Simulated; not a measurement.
# In4S4, BLYP: a self-consistent calculation at fixed positions

Program: an electronic-structure code (development build), plane waves with its own PAW datasets. The cell is a known structure type with other elements put in, at an estimated volume, with no exact symmetry. It was generated, and needn't be a real material.

## Input

Lengths are in Å, energies in eV and positions fractional. Keys for the starting density, mixing and convergence are left out.

```yaml
crystal:
  lattice:
    - [4.53560996, 0.00298949, -0.0529257]
    - [0.00716191, 10.74183785, -0.47277956]
    - [-0.04694471, -0.17503726, 4.02120684]
  atoms:
    - { symbol: In, position: [0.126682, 0.125506, 0.26574] }
    - { symbol: In, position: [0.878233, 0.887567, 0.757097] }
    - { symbol: In, position: [0.638586, 0.376223, 0.749608] }
    - { symbol: In, position: [0.373973, 0.625588, 0.260471] }
    - { symbol: S, position: [0.500815, 0.857562, 0.25695] }
    - { symbol: S, position: [0.500653, 0.141378, 0.76796] }
    - { symbol: S, position: [0.990054, 0.654864, 0.747878] }
    - { symbol: S, position: [0.001084, 0.350084, 0.240674] }
kpoints:
  mp_grid: { grid: [4, 2, 5], shift: [0.5, 0.5, 0.0] }
magnetization:
  spin_polarized: false
scf:
  occupations: { method: fermi_dirac, width: 0.0133 }
  lower_state_search: "off"
hamiltonian:
  pseudopotentials: { kind: paw }
  xc: blyp
basis:
  ecutwfc: 420
```

## Result

- Free energy: -26083.9334 eV per cell, -3260.4917 eV per atom (its zero depends on the PAW datasets)
- Energy extrapolated to zero smearing: -26083.9333 eV per cell
- Valence electrons: 76
- k-points at the start of the run: 20
- Spin: not polarised

Electrons near each atom are the smooth valence density's integral over a sphere (radii in Å: In 1.40, S 1.32). The spheres may overlap, only waves up to 11 Å⁻¹ are summed, and the values aren't ionic charges.

| Atom | Electrons |
|---|---|
| In 1 | 11.40 |
| In 2 | 11.36 |
| In 3 | 11.36 |
| In 4 | 11.34 |
| S 5 | 5.29 |
| S 6 | 5.29 |
| S 7 | 5.28 |
| S 8 | 5.33 |

Long-wave Fourier components of the smooth valence density, as its integral over the cell times exp(-iG·r), in electrons:

| h k l | d, Å | Re | Im |
|---|---|---|---|
| 0 1 0 | 10.711 | 1.19 | -0.50 |
| 0 2 0 | 5.356 | -3.35 | -0.05 |
| 1 0 0 | 4.535 | 0.70 | 0.58 |
| 1 -1 0 | 4.176 | 8.81 | 0.35 |
| 1 1 0 | 4.176 | 9.95 | -0.94 |
| 0 0 1 | 4.009 | -0.63 | 0.04 |
| 0 1 -1 | 3.867 | -0.01 | -0.72 |
| 0 1 1 | 3.651 | 0.37 | 0.35 |
| 0 3 0 | 3.570 | 1.94 | 0.74 |
| 1 -2 0 | 3.461 | 24.0 | 0.35 |
| 1 2 0 | 3.460 | -23.9 | 1.67 |
| 0 2 -1 | 3.353 | 20.7 | 0.03 |
| 0 2 1 | 3.083 | -19.9 | 2.66 |
| 1 0 -1 | 3.039 | 22.1 | 0.50 |

This state isn't known to be the ground state.
